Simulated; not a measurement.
# Dy2Au4, PBE: a self-consistent calculation at fixed positions

Program: an electronic-structure code (development build), plane waves with its own PAW datasets. The cell is strained, with displaced atoms. It was generated, and needn't be a real material.

## Input

Lengths are in Å, energies in eV and positions fractional. Keys for the starting density, mixing and convergence are left out.

```yaml
crystal:
  lattice:
    - [-2.041484, 5.326704, 4.305358]
    - [3.773598, -0.097283, -0.007215]
    - [1.846919, 1.861465, -4.491582]
  atoms:
    - { symbol: Dy, position: [0.953851, 0.955247, 0.00182] }
    - { symbol: Dy, position: [0.483869, 0.985886, 0.550748] }
    - { symbol: Au, position: [0.079991, 0.278219, 0.48056] }
    - { symbol: Au, position: [0.686083, 0.362412, 0.993664] }
    - { symbol: Au, position: [0.320229, 0.712171, 0.991807] }
    - { symbol: Au, position: [0.861306, 0.695685, 0.516859] }
kpoints:
  mp_grid: { grid: [3, 5, 4], shift: [0.0, 0.0, 0.0] }
magnetization:
  spin_polarized: false
scf:
  occupations: { method: methfessel_paxton, width: 0.2834 }
  lower_state_search: "off"
hamiltonian:
  pseudopotentials: { kind: paw }
  xc: pbe
basis:
  ecutwfc: 420
```

## Result

- Free energy: -73801.2685 eV per cell, -12300.2114 eV per atom (its zero depends on the PAW datasets)
- Energy extrapolated to zero smearing: -73801.0898 eV per cell
- Valence electrons: 116
- k-points at the start of the run: 31
- Spin: not polarised

Electrons near each atom are the smooth valence density's integral over a sphere (radii in Å: Dy 1.40, Au 1.40). The spheres may overlap, only waves up to 11 Å⁻¹ are summed, and the values aren't ionic charges.

| Atom | Electrons |
|---|---|
| Dy 1 | 18.29 |
| Dy 2 | 17.97 |
| Au 3 | 18.24 |
| Au 4 | 18.08 |
| Au 5 | 17.86 |
| Au 6 | 18.31 |

Long-wave Fourier components of the smooth valence density, as its integral over the cell times exp(-iG·r), in electrons:

| h k l | d, Å | Re | Im |
|---|---|---|---|
| 1 0 0 | 6.535 | 11.3 | 8.37 |
| 0 0 1 | 4.684 | 1.06 | 6.04 |
| 1 0 -1 | 4.437 | -3.69 | 8.23 |
| 1 -1 -1 | 3.477 | -2.56 | 0.82 |
| 0 1 0 | 3.462 | 8.89 | 7.37 |
| 1 0 1 | 3.387 | -5.15 | -3.65 |
| 1 -1 0 | 3.363 | -5.09 | -2.37 |
| 2 0 0 | 3.268 | 12.2 | 12.5 |
| 0 1 1 | 3.229 | -7.77 | 9.11 |
| 2 0 -1 | 3.118 | -18.3 | 1.57 |
| 2 -1 -1 | 2.932 | 1.76 | -4.08 |
| 1 1 0 | 2.825 | 2.33 | -6.05 |
| 2 -1 0 | 2.670 | 60.5 | 14.0 |
| 1 1 1 | 2.532 | 53.6 | 4.32 |

This state isn't known to be the ground state.
